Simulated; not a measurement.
# K2Bi2Sb2, a composed functional: a self-consistent calculation at fixed positions

Program: an electronic-structure code (development build), plane waves with its own PAW datasets. The cell is a known structure type with other elements put in, then strained and with its atoms displaced. It was generated, and needn't be a real material.

## Input

Lengths are in Å, energies in eV and positions fractional. Keys for the starting density, mixing and convergence are left out.

```yaml
crystal:
  lattice:
    - [4.91163, 0.002941, -0.002187]
    - [0.002941, 4.932488, 0.003043]
    - [-0.003837, 0.005339, 8.631449]
  atoms:
    - { symbol: K, position: [0.034462, 0.456343, 0.694022] }
    - { symbol: K, position: [0.511989, 0.035237, 0.355894] }
    - { symbol: Bi, position: [0.030714, 0.516041, 0.198145] }
    - { symbol: Bi, position: [0.439518, 0.98026, 0.817766] }
    - { symbol: Sb, position: [0.998439, 0.9612, 0.013382] }
    - { symbol: Sb, position: [0.5466, 0.562257, 0.999651] }
kpoints:
  mp_grid: { grid: [4, 4, 2], shift: [0.0, 0.0, 0.0] }
magnetization:
  spin_polarized: false
scf:
  occupations: { method: methfessel_paxton, width: 0.0541 }
  lower_state_search: "off"
hamiltonian:
  pseudopotentials: { kind: paw }
  xc: { exchange: r2scan, correlation: pbe }
basis:
  ecutwfc: 500
```

## Result

- Free energy: -40899.3673 eV per cell, -6816.5612 eV per atom (its zero depends on the PAW datasets)
- Energy extrapolated to zero smearing: -40899.3673 eV per cell
- Valence electrons: 78
- k-points at the start of the run: 20
- Spin: not polarised

Electrons near each atom are the smooth valence density's integral over a sphere (radii in Å: K 1.40, Bi 1.40, Sb 1.40). The spheres may overlap, only waves up to 11 Å⁻¹ are summed, and the values aren't ionic charges.

| Atom | Electrons |
|---|---|
| K 1 | 7.86 |
| K 2 | 7.83 |
| Bi 3 | 12.96 |
| Bi 4 | 13.05 |
| Sb 5 | 13.24 |
| Sb 6 | 13.22 |

Long-wave Fourier components of the smooth valence density, as its integral over the cell times exp(-iG·r), in electrons:

| h k l | d, Å | Re | Im |
|---|---|---|---|
| 0 0 1 | 8.631 | 30.0 | -0.39 |
| 0 1 0 | 4.933 | 0.62 | 6.76 |
| 1 0 0 | 4.912 | 1.00 | -3.96 |
| 0 0 2 | 4.316 | 0.15 | 1.86 |
| 0 1 1 | 4.285 | 0.26 | 17.4 |
| 0 1 -1 | 4.280 | -0.85 | 1.17 |
| 1 0 -1 | 4.271 | -1.89 | 10.3 |
| 1 0 1 | 4.267 | 4.80 | -7.55 |
| 1 1 0 | 3.482 | -10.5 | -4.23 |
| 1 -1 0 | 3.478 | -8.92 | -0.98 |
| 0 1 2 | 3.250 | 4.48 | 24.2 |
| 0 1 -2 | 3.246 | 3.86 | -12.5 |
| 1 0 -2 | 3.243 | -4.07 | 28.3 |
| 1 0 2 | 3.241 | -3.69 | -14.2 |

This state isn't known to be the ground state.
